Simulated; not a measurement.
# O6P8, a composed functional: a self-consistent calculation at fixed positions

Program: an electronic-structure code (development build), plane waves with its own PAW datasets. The cell is a known structure type with other elements put in, at an estimated volume. It was generated, and needn't be a real material.

## Input

Lengths are in Å, energies in eV and positions fractional. Keys for the starting density, mixing and convergence are left out.

```yaml
crystal:
  lattice:
    - [-5.810257, 0.0, 2.372901]
    - [0.0, 0.0, 4.745801]
    - [0.0, 7.065355, 2.372901]
  atoms:
    - { symbol: O, position: [0.50376, 0.15907, 0.16458] }
    - { symbol: O, position: [0.49624, 0.82741, 0.83542] }
    - { symbol: O, position: [0.99624, 0.91283, 0.66458] }
    - { symbol: O, position: [0.00376, 0.57365, 0.33542] }
    - { symbol: P, position: [0.8348, 0.8393, 0.9998] }
    - { symbol: P, position: [0.1652, 0.6739, 0.0002] }
    - { symbol: P, position: [0.6652, 0.9241, 0.4998] }
    - { symbol: P, position: [0.3348, 0.0891, 0.5002] }
    - { symbol: P, position: [0.3202, 0.425, 0.8456] }
    - { symbol: P, position: [0.6798, 0.5908, 0.1544] }
    - { symbol: P, position: [0.1798, 0.9952, 0.3456] }
    - { symbol: P, position: [0.8202, 0.5206, 0.6544] }
    - { symbol: O, position: [0.0, 0.25, 0.0] }
    - { symbol: O, position: [0.5, 0.5, 0.5] }
kpoints:
  mp_grid: { grid: [3, 4, 3], shift: [0.0, 0.0, 0.0] }
magnetization:
  spin_polarized: false
scf:
  occupations: { method: methfessel_paxton, width: 0.1588 }
  lower_state_search: "off"
hamiltonian:
  pseudopotentials: { kind: paw }
  xc:
    exchange: { pbe: { weight: 1.0, kappa: 0.47, mu: 0.2029 } }
    correlation: lyp
basis:
  ecutwfc: 420
```

## Result

- Free energy: -9363.3309 eV per cell, -668.8093 eV per atom (its zero depends on the PAW datasets)
- Energy extrapolated to zero smearing: -9363.3336 eV per cell
- Valence electrons: 76
- k-points at the start of the run: 19
- Spin: not polarised

Electrons near each atom are the smooth valence density's integral over a sphere (radii in Å: O 0.95, P 1.39). The spheres may overlap, only waves up to 11 Å⁻¹ are summed, and the values aren't ionic charges.

| Atom | Electrons |
|---|---|
| O 1 | 5.37 |
| O 2 | 5.37 |
| O 3 | 5.37 |
| O 4 | 5.37 |
| P 5 | 5.24 |
| P 6 | 5.24 |
| P 7 | 5.24 |
| P 8 | 5.24 |
| P 9 | 4.49 |
| P 10 | 4.49 |
| P 11 | 4.49 |
| P 12 | 4.49 |
| O 13 | 5.37 |
| O 14 | 5.37 |

Long-wave Fourier components of the smooth valence density, as its integral over the cell times exp(-iG·r), in electrons:

| h k l | d, Å | Re | Im |
|---|---|---|---|
| 1 0 1 | 4.488 | 3.14 | 0.00 |
| 1 0 -1 | 4.488 | 3.14 | 0.00 |
| 0 1 0 | 4.195 | 0.18 | 5.53 |
| 0 1 1 | 4.195 | -5.53 | 0.18 |
| 1 1 0 | 4.195 | -5.53 | 0.18 |
| 1 1 1 | 4.195 | 0.17 | 5.53 |
| 0 0 2 | 3.533 | 6.61 | 0.00 |
| 0 1 2 | 3.213 | -6.62 | -7.43 |
| 0 1 -1 | 3.213 | 7.43 | -6.62 |
| 1 1 -1 | 3.213 | -6.62 | -7.43 |
| 1 1 2 | 3.213 | 7.43 | -6.62 |
| 1 0 2 | 3.018 | 6.16 | 0.00 |
| 1 0 -2 | 3.018 | -6.16 | 0.00 |
| 1 -1 0 | 2.935 | 2.35 | -2.44 |

This state isn't known to be the ground state.
